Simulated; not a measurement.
# Ca2Br2Hg2, r2SCAN: a self-consistent calculation at fixed positions

Program: an electronic-structure code (development build), plane waves with its own PAW datasets. The cell is a known structure type with other elements put in, at an estimated volume. It was generated, and needn't be a real material.

## Input

Lengths are in Å, energies in eV and positions fractional. Keys for the starting density, mixing and convergence are left out.

```yaml
crystal:
  lattice:
    - [4.527272, 0.0, 0.0]
    - [0.0, 4.527272, 0.0]
    - [0.0, 0.0, 7.472811]
  atoms:
    - { symbol: Ca, position: [0.25, 0.25, 0.1911] }
    - { symbol: Ca, position: [0.75, 0.75, 0.8089] }
    - { symbol: Br, position: [0.25, 0.25, 0.6497] }
    - { symbol: Br, position: [0.75, 0.75, 0.3503] }
    - { symbol: Hg, position: [0.75, 0.25, 0.0] }
    - { symbol: Hg, position: [0.25, 0.75, 0.0] }
kpoints:
  mp_grid: { grid: [4, 4, 3], shift: [0.0, 0.0, 0.5] }
magnetization:
  spin_polarized: false
scf:
  occupations: { method: fermi_dirac }
  lower_state_search: "off"
hamiltonian:
  pseudopotentials: { kind: paw }
  xc: r2scan
basis:
  ecutwfc: 500
```

## Result

- Free energy: -36888.1516 eV per cell, -6148.0253 eV per atom (its zero depends on the PAW datasets)
- Energy extrapolated to zero smearing: -36888.1049 eV per cell
- Valence electrons: 74
- k-points at the start of the run: 12
- Spin: not polarised

Electrons near each atom are the smooth valence density's integral over a sphere (radii in Å: Ca 1.40, Br 1.40, Hg 1.40). The spheres may overlap, only waves up to 11 Å⁻¹ are summed, and the values aren't ionic charges.

| Atom | Electrons |
|---|---|
| Ca 1 | 8.67 |
| Ca 2 | 8.67 |
| Br 3 | 6.07 |
| Br 4 | 6.07 |
| Hg 5 | 18.88 |
| Hg 6 | 18.88 |

Long-wave Fourier components of the smooth valence density, as its integral over the cell times exp(-iG·r), in electrons:

| h k l | d, Å | Re | Im |
|---|---|---|---|
| 0 0 1 | 7.473 | 36.0 | 0.00 |
| 0 1 1 | 3.872 | -5.70 | 0.00 |
| 0 1 -1 | 3.872 | 5.70 | 0.00 |
| 1 0 1 | 3.872 | -5.70 | 0.00 |
| 1 0 -1 | 3.872 | 5.70 | 0.00 |
| 0 0 2 | 3.736 | 17.6 | 0.00 |
| 1 1 0 | 3.201 | 7.96 | 0.00 |
| 1 -1 0 | 3.201 | -7.96 | 0.00 |
| 1 1 1 | 2.943 | 23.8 | 0.00 |
| 1 1 -1 | 2.943 | 23.8 | 0.00 |
| 1 -1 1 | 2.943 | -23.8 | 0.00 |
| 1 -1 -1 | 2.943 | -23.8 | 0.00 |
| 0 1 2 | 2.882 | -12.5 | 0.00 |
| 0 1 -2 | 2.882 | 12.5 | 0.00 |

This state isn't known to be the ground state.
